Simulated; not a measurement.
# In5CoHo, PBE: a self-consistent calculation at fixed positions

Program: an electronic-structure code (development build), plane waves with its own PAW datasets. The cell matches entry 1524639 of the Crystallography Open Database, at 0.967 times its volume per atom.

## Input

Lengths are in Å, energies in eV and positions fractional. Keys for the starting density, mixing and convergence are left out.

```yaml
crystal:
  lattice:
    - [4.49710781, 0.0, 0.0]
    - [0.0, 4.49710781, 0.0]
    - [0.0, 0.0, 7.32968242]
  atoms:
    - { symbol: In, position: [0.0, 0.5, 0.3051] }
    - { symbol: In, position: [0.5, 0.0, 0.3051] }
    - { symbol: In, position: [0.0, 0.5, 0.6949] }
    - { symbol: In, position: [0.5, 0.0, 0.6949] }
    - { symbol: Co, position: [0.0, 0.0, 0.5], spin: 3.0 }
    - { symbol: In, position: [0.5, 0.5, 0.0] }
    - { symbol: Ho, position: [0.0, 0.0, 0.0], spin: -4.0 }
kpoints:
  mp_grid: { grid: [4, 4, 3], shift: [0.0, 0.0, 0.0] }
magnetization:
  spin_polarized: true
scf:
  occupations: { method: tetrahedron }
hamiltonian:
  pseudopotentials: { kind: paw }
  xc: pbe
basis:
  ecutwfc: 420
```

## Result

- Free energy: -44436.1389 eV per cell, -6348.0198 eV per atom (its zero depends on the PAW datasets)
- Valence electrons: 103
- k-points at the start of the run: 26 (the crystal's symmetry wasn't imposed)
- Spin: collinear
- Total spin moment of the cell: about -3.4 μB

Electrons near each atom are the smooth valence density's integral over a sphere (radii in Å: In 1.40, Co 1.39, Ho 1.40). The spheres may overlap, only waves up to 11 Å⁻¹ are summed, and the values aren't ionic charges. The spin moments are the program's own, from other spheres that don't overlap.

| Atom | Electrons | Spin moment, μB |
|---|---|---|
| In 1 | 11.60 | 0.00 |
| In 2 | 11.60 | 0.00 |
| In 3 | 11.60 | 0.00 |
| In 4 | 11.60 | 0.00 |
| Co 5 | 16.73 | 0.07 |
| In 6 | 11.56 | 0.01 |
| Ho 7 | 18.98 | -3.50 |

Long-wave Fourier components of the smooth valence density, as its integral over the cell times exp(-iG·r), in electrons:

| h k l | d, Å | Re | Im |
|---|---|---|---|
| 0 0 1 | 7.330 | -1.09 | 0.00 |
| 0 1 0 | 4.497 | 21.7 | 0.00 |
| 1 0 0 | 4.497 | 21.7 | 0.00 |
| 0 1 1 | 3.833 | -7.59 | 0.00 |
| 0 1 -1 | 3.833 | -7.59 | 0.00 |
| 1 0 1 | 3.833 | -7.59 | 0.00 |
| 1 0 -1 | 3.833 | -7.59 | 0.00 |
| 0 0 2 | 3.665 | 10.8 | 0.00 |
| 1 1 0 | 3.180 | 3.19 | 0.00 |
| 1 -1 0 | 3.180 | 3.19 | 0.00 |
| 1 1 1 | 2.917 | 18.1 | 0.00 |
| 1 1 -1 | 2.917 | 18.1 | 0.00 |
| 1 -1 1 | 2.917 | 18.1 | 0.00 |
| 1 -1 -1 | 2.917 | 18.1 | 0.00 |

This state isn't known to be the ground state. An open f shell has many self-consistent states, and a run often ends in a higher one.
